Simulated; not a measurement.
# La2O6Mn2, r2SCAN: a self-consistent calculation at fixed positions

Program: an electronic-structure code (development build), plane waves with its own PAW datasets. The cell is strained, with displaced atoms. It was generated, and needn't be a real material.

## Input

Lengths are in Å, energies in eV and positions fractional. Keys for the starting density, mixing and convergence are left out.

```yaml
crystal:
  lattice:
    - [2.716035, 1.547947, 4.466251]
    - [-2.698928, 1.578404, 4.444713]
    - [0.034929, -3.187694, 4.477471]
  atoms:
    - { symbol: La, position: [0.274597, 0.262704, 0.214983] }
    - { symbol: La, position: [0.711135, 0.752278, 0.807211] }
    - { symbol: O, position: [0.729562, 0.75958, 0.269012] }
    - { symbol: O, position: [0.286114, 0.692741, 0.832856] }
    - { symbol: O, position: [0.778499, 0.199852, 0.662657] }
    - { symbol: O, position: [0.314266, 0.194164, 0.725149] }
    - { symbol: O, position: [0.721928, 0.263993, 0.250149] }
    - { symbol: O, position: [0.201184, 0.767398, 0.27913] }
    - { symbol: Mn, position: [0.984042, 0.963698, 0.012934], spin: 4.5 }
    - { symbol: Mn, position: [0.532697, 0.476009, 0.509359], spin: 4.5 }
kpoints:
  mp_grid: { grid: [4, 4, 4], shift: [0.0, 0.0, 0.0] }
magnetization:
  spin_polarized: true
scf:
  occupations: { method: fermi_dirac }
hamiltonian:
  pseudopotentials: { kind: paw }
  xc: r2scan
basis:
  ecutwfc: 500
```

## Result

- Free energy: -23759.3714 eV per cell, -2375.9371 eV per atom (its zero depends on the PAW datasets)
- Energy extrapolated to zero smearing: -23759.3519 eV per cell
- Valence electrons: 88
- k-points at the start of the run: 36
- Spin: collinear
- Total spin moment of the cell: about 7.9 μB

Electrons near each atom are the smooth valence density's integral over a sphere (radii in Å: La 1.40, O 0.95, Mn 1.40). The spheres may overlap, only waves up to 11 Å⁻¹ are summed, and the values aren't ionic charges. The spin moments are the program's own, from other spheres that don't overlap.

| Atom | Electrons | Spin moment, μB |
|---|---|---|
| La 1 | 8.23 | 0.02 |
| La 2 | 8.30 | 0.02 |
| O 3 | 5.87 | 0.09 |
| O 4 | 5.87 | 0.06 |
| O 5 | 5.94 | 0.09 |
| O 6 | 5.76 | 0.03 |
| O 7 | 5.79 | 0.04 |
| O 8 | 5.73 | 0.06 |
| Mn 9 | 15.71 | 3.22 |
| Mn 10 | 16.40 | 2.66 |

Long-wave Fourier components of the smooth valence density, as the integral over the cell of the density times exp(-iG·r), in electrons:

| h k l | d, Å | Re | Im |
|---|---|---|---|
| 0 0 1 | 4.490 | 1.21 | -2.03 |
| 1 1 1 | 4.463 | -1.00 | 2.71 |
| 0 1 0 | 4.441 | 1.50 | 1.22 |
| 1 0 0 | 4.423 | -4.75 | 4.13 |
| 1 0 1 | 3.882 | 20.6 | -8.84 |
| 1 1 0 | 3.857 | 21.7 | 5.92 |
| 0 1 1 | 3.833 | 19.8 | 9.32 |
| 1 1 2 | 2.748 | 21.4 | -0.93 |
| 0 1 -1 | 2.747 | 15.3 | 7.65 |
| 2 1 1 | 2.726 | 16.4 | -3.74 |
| 1 0 -1 | 2.721 | 15.9 | -0.55 |
| 1 2 1 | 2.717 | 14.9 | 5.88 |
| 1 -1 0 | 2.707 | 17.2 | -4.55 |
| 1 0 2 | 2.352 | 6.09 | 1.28 |

This state isn't known to be the ground state.
